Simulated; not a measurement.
# Yb4Zn4Pd4, PBE: a self-consistent calculation at fixed positions

Program: an electronic-structure code (development build), plane waves with its own PAW datasets. The cell is a known structure type with other elements put in, then strained and with its atoms displaced. It was generated, and needn't be a real material.

## Input

Lengths are in Å, energies in eV and positions fractional. Keys for the starting density, mixing and convergence are left out.

```yaml
crystal:
  lattice:
    - [7.265339, 0.052476, -0.020748]
    - [0.030526, 4.216614, -0.018749]
    - [-0.024193, -0.037581, 8.477512]
  atoms:
    - { symbol: Yb, position: [0.024581, 0.181594, 0.689387] }
    - { symbol: Yb, position: [0.46783, 0.776925, 0.144844] }
    - { symbol: Yb, position: [0.533146, 0.288845, 0.856498] }
    - { symbol: Yb, position: [0.992966, 0.756809, 0.349638] }
    - { symbol: Zn, position: [0.164574, 0.205522, 0.059284] }
    - { symbol: Zn, position: [0.373802, 0.691569, 0.541602] }
    - { symbol: Zn, position: [0.669062, 0.197392, 0.477974] }
    - { symbol: Zn, position: [0.894638, 0.76881, 0.936655] }
    - { symbol: Pd, position: [0.251268, 0.258082, 0.361861] }
    - { symbol: Pd, position: [0.261556, 0.706101, 0.915665] }
    - { symbol: Pd, position: [0.777262, 0.239482, 0.104732] }
    - { symbol: Pd, position: [0.720251, 0.75332, 0.62191] }
kpoints:
  mp_grid: { grid: [3, 4, 2], shift: [0.5, 0.0, 0.5] }
magnetization:
  spin_polarized: false
scf:
  occupations: { method: fermi_dirac }
  lower_state_search: "off"
hamiltonian:
  pseudopotentials: { kind: paw }
  xc: pbe
basis:
  ecutwfc: 420
```

## Result

- Free energy: -96353.1708 eV per cell, -8029.4309 eV per atom (its zero depends on the PAW datasets)
- Energy extrapolated to zero smearing: -96352.9043 eV per cell
- Valence electrons: 216
- k-points at the start of the run: 12
- Spin: not polarised

Electrons near each atom are the smooth valence density's integral over a sphere (radii in Å: Yb 1.40, Zn 1.40, Pd 1.40). The spheres may overlap, only waves up to 11 Å⁻¹ are summed, and the values aren't ionic charges.

| Atom | Electrons |
|---|---|
| Yb 1 | 21.99 |
| Yb 2 | 22.15 |
| Yb 3 | 22.09 |
| Yb 4 | 22.03 |
| Zn 5 | 11.35 |
| Zn 6 | 11.14 |
| Zn 7 | 11.33 |
| Zn 8 | 11.21 |
| Pd 9 | 17.32 |
| Pd 10 | 17.51 |
| Pd 11 | 17.25 |
| Pd 12 | 17.40 |

Long-wave Fourier components of the smooth valence density, as its integral over the cell times exp(-iG·r), in electrons:

| h k l | d, Å | Re | Im |
|---|---|---|---|
| 0 0 1 | 8.477 | 9.97 | 1.18 |
| 1 0 0 | 7.265 | 0.27 | -3.71 |
| 1 0 -1 | 5.532 | -5.92 | -4.14 |
| 1 0 1 | 5.501 | -27.8 | -7.56 |
| 0 0 2 | 4.239 | 11.8 | 1.68 |
| 0 1 0 | 4.216 | 7.62 | 1.71 |
| 0 1 -1 | 3.788 | -16.5 | -1.54 |
| 0 1 1 | 3.762 | 11.0 | -7.42 |
| 1 0 -2 | 3.670 | -37.4 | -6.72 |
| 1 1 0 | 3.670 | 16.9 | 3.16 |
| 1 0 2 | 3.652 | 14.1 | 9.74 |
| 2 0 0 | 3.632 | 9.92 | -0.12 |
| 1 -1 0 | 3.624 | 9.06 | 9.45 |
| 1 1 -1 | 3.381 | 17.5 | -16.2 |

This state isn't known to be the ground state.
